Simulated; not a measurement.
# YGa4Ti2, PBE: a self-consistent calculation at fixed positions

Program: an electronic-structure code (development build), plane waves with its own PAW datasets. The cell is strained, with displaced atoms. It was generated, and needn't be a real material.

## Input

Lengths are in Å, energies in eV and positions fractional. Keys for the starting density, mixing and convergence are left out.

```yaml
crystal:
  lattice:
    - [-3.371733, 3.406874, 2.646014]
    - [3.505652, -3.455486, 2.869417]
    - [3.375861, 3.459613, -2.705511]
  atoms:
    - { symbol: "Y", position: [0.023964, 0.024233, 0.030124] }
    - { symbol: Ga, position: [0.317453, 0.274949, 0.605995] }
    - { symbol: Ga, position: [0.263802, 0.6217, 0.984864] }
    - { symbol: Ga, position: [0.674232, 0.689852, 0.376601] }
    - { symbol: Ga, position: [0.681135, 0.31033, 0.008014] }
    - { symbol: Ti, position: [0.754193, 0.213991, 0.458464] }
    - { symbol: Ti, position: [0.177073, 0.734962, 0.473694] }
kpoints:
  mp_grid: { grid: [4, 4, 4], shift: [0.5, 0.5, 0.5] }
magnetization:
  spin_polarized: false
scf:
  occupations: { method: fermi_dirac }
  lower_state_search: "off"
hamiltonian:
  pseudopotentials: { kind: paw }
  xc: pbe
basis:
  ecutwfc: 420
```

## Result

- Free energy: -23982.8722 eV per cell, -3426.1246 eV per atom (its zero depends on the PAW datasets)
- Energy extrapolated to zero smearing: -23982.7667 eV per cell
- Valence electrons: 87
- k-points at the start of the run: 32
- Spin: not polarised

Electrons near each atom are the smooth valence density's integral over a sphere (radii in Å: Y 1.40, Ga 1.40, Ti 1.40). The spheres may overlap, only waves up to 11 Å⁻¹ are summed, and the values aren't ionic charges.

| Atom | Electrons |
|---|---|
| Y 1 | 8.89 |
| Ga 2 | 12.21 |
| Ga 3 | 12.12 |
| Ga 4 | 12.23 |
| Ga 5 | 12.21 |
| Ti 6 | 10.85 |
| Ti 7 | 10.94 |

Long-wave Fourier components of the smooth valence density, as its integral over the cell times exp(-iG·r), in electrons:

| h k l | d, Å | Re | Im |
|---|---|---|---|
| 0 0 1 | 4.863 | -5.68 | -6.08 |
| 1 -1 0 | 4.854 | -3.40 | -2.28 |
| 0 1 0 | 4.404 | -8.82 | -4.14 |
| 0 1 -1 | 4.335 | -12.8 | -2.26 |
| 1 0 0 | 4.261 | -3.07 | -1.36 |
| 1 0 -1 | 4.202 | -10.5 | -0.61 |
| 1 -1 -1 | 3.438 | -7.48 | 1.84 |
| 1 -1 1 | 3.433 | -5.03 | 3.66 |
| 1 1 -1 | 2.755 | 24.8 | 4.73 |
| 1 -2 0 | 2.743 | 14.8 | -2.80 |
| 0 1 1 | 2.727 | 6.79 | -2.24 |
| 1 -2 1 | 2.725 | 15.1 | -2.12 |
| 1 0 1 | 2.691 | 14.5 | -1.98 |
| 0 1 -2 | 2.678 | 12.4 | -0.10 |

This state isn't known to be the ground state.
